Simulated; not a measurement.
# LuCu, PBE: a self-consistent calculation at fixed positions

Program: an electronic-structure code (development build), plane waves with its own PAW datasets. The cell is a known structure type with other elements put in, at an estimated volume. It was generated, and needn't be a real material.

## Input

Lengths are in Å, energies in eV and positions fractional. Keys for the starting density, mixing and convergence are left out.

```yaml
crystal:
  lattice:
    - [3.476453, 0.0, 0.0]
    - [0.0, 3.476453, 0.0]
    - [0.0, 0.0, 3.476453]
  atoms:
    - { symbol: Lu, position: [0.0, 0.0, 0.0] }
    - { symbol: Cu, position: [0.5, 0.5, 0.5] }
kpoints:
  mp_grid: { grid: [5, 5, 5], shift: [0.0, 0.0, 0.0] }
magnetization:
  spin_polarized: false
scf:
  occupations: { method: fermi_dirac }
  lower_state_search: "off"
hamiltonian:
  pseudopotentials: { kind: paw }
  xc: pbe
basis:
  ecutwfc: 420
```

## Result

- Free energy: -21358.1810 eV per cell, -10679.0905 eV per atom (its zero depends on the PAW datasets)
- Energy extrapolated to zero smearing: -21358.1680 eV per cell
- Valence electrons: 44
- k-points at the start of the run: 10
- Spin: not polarised

Electrons near each atom are the smooth valence density's integral over a sphere (radii in Å: Lu 1.40, Cu 1.40). The spheres may overlap, only waves up to 11 Å⁻¹ are summed, and the values aren't ionic charges.

| Atom | Electrons |
|---|---|
| Lu 1 | 22.75 |
| Cu 2 | 18.43 |

Long-wave Fourier components of the smooth valence density, as its integral over the cell times exp(-iG·r), in electrons:

| h k l | d, Å | Re | Im |
|---|---|---|---|
| 0 0 1 | 3.477 | 3.02 | 0.00 |
| 0 1 0 | 3.477 | 3.02 | 0.00 |
| 1 0 0 | 3.477 | 3.02 | 0.00 |
| 0 1 1 | 2.458 | 28.1 | 0.00 |
| 0 1 -1 | 2.458 | 28.1 | 0.00 |
| 1 0 1 | 2.458 | 28.1 | 0.00 |
| 1 0 -1 | 2.458 | 28.1 | 0.00 |
| 1 1 0 | 2.458 | 28.1 | 0.00 |
| 1 -1 0 | 2.458 | 28.1 | 0.00 |
| 1 1 1 | 2.007 | 1.37 | 0.00 |
| 1 1 -1 | 2.007 | 1.37 | 0.00 |
| 1 -1 1 | 2.007 | 1.37 | 0.00 |
| 1 -1 -1 | 2.007 | 1.37 | 0.00 |
| 0 0 2 | 1.738 | 20.7 | 0.00 |

This state isn't known to be the ground state.
